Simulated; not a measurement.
# BaAs2Mn2, a composed functional: a self-consistent calculation at fixed positions

Program: an electronic-structure code (development build), plane waves with its own PAW datasets. The cell is a known structure type with other elements put in, at an estimated volume. It was generated, and needn't be a real material.

## Input

Lengths are in Å, energies in eV and positions fractional. Keys for the starting density, mixing and convergence are left out.

```yaml
crystal:
  lattice:
    - [0.0, 4.1525, 0.0]
    - [4.1525, 0.0, 0.0]
    - [2.07625, 2.07625, -6.71734]
  atoms:
    - { symbol: Ba, position: [0.0, 0.0, 0.0] }
    - { symbol: As, position: [0.357, 0.357, 0.286] }
    - { symbol: As, position: [0.643, 0.643, 0.714] }
    - { symbol: Mn, position: [0.75, 0.25, 0.5] }
    - { symbol: Mn, position: [0.25, 0.75, 0.5] }
kpoints:
  mp_grid: { grid: [3, 3, 2], shift: [0, 0, 0] }
magnetization:
  spin_polarized: false
scf:
  occupations: { method: gaussian, width: 0.044 }
hamiltonian:
  pseudopotentials: { kind: paw }
  xc:
    exchange: pbe
    correlation: pbe
    exx: { coeff: 0.222, omega: 0.327 }
basis:
  ecutwfc: 420
```

## Result

The hybrid ran on the mesh above. Its free energy and density were then corrected to a 5×5×3 mesh, by adding the change that a PBE run showed between the two meshes.

- Free energy: -23462.3618 eV per cell, -4692.4724 eV per atom (its zero depends on the PAW datasets)
- Valence electrons: 70
- k-points at the start of the run: 8
- Spin: not polarised

Electrons near each atom are the smooth valence density's integral over a sphere (radii in Å: Ba 1.40, As 1.40, Mn 1.40). The spheres may overlap, only waves up to 11 Å⁻¹ are summed, and the values aren't ionic charges.

| Atom | Electrons |
|---|---|
| Ba 1 | 7.33 |
| As 2 | 14.19 |
| As 3 | 14.19 |
| Mn 4 | 14.39 |
| Mn 5 | 14.39 |

Long-wave Fourier components of the smooth valence density, as its integral over the cell times exp(-iG·r), in electrons:

| h k l | d, Å | Re | Im |
|---|---|---|---|
| 0 0 1 | 6.717 | -26.1 | 0.00 |
| 0 1 0 | 3.967 | -9.56 | 0.00 |
| 0 1 1 | 3.967 | -9.56 | 0.00 |
| 1 0 0 | 3.967 | -9.56 | 0.00 |
| 1 0 1 | 3.967 | -9.56 | 0.00 |
| 0 0 2 | 3.359 | 6.71 | 0.00 |
| 0 1 2 | 3.045 | 21.7 | 0.00 |
| 0 1 -1 | 3.045 | 21.7 | 0.00 |
| 1 0 2 | 3.045 | 21.7 | 0.00 |
| 1 0 -1 | 3.045 | 21.7 | 0.00 |
| 1 1 1 | 2.936 | 2.77 | 0.00 |
| 1 -1 0 | 2.936 | 2.76 | 0.00 |
| 1 1 0 | 2.691 | 17.9 | 0.00 |
| 1 1 2 | 2.691 | 17.9 | 0.00 |

This state isn't known to be the ground state.
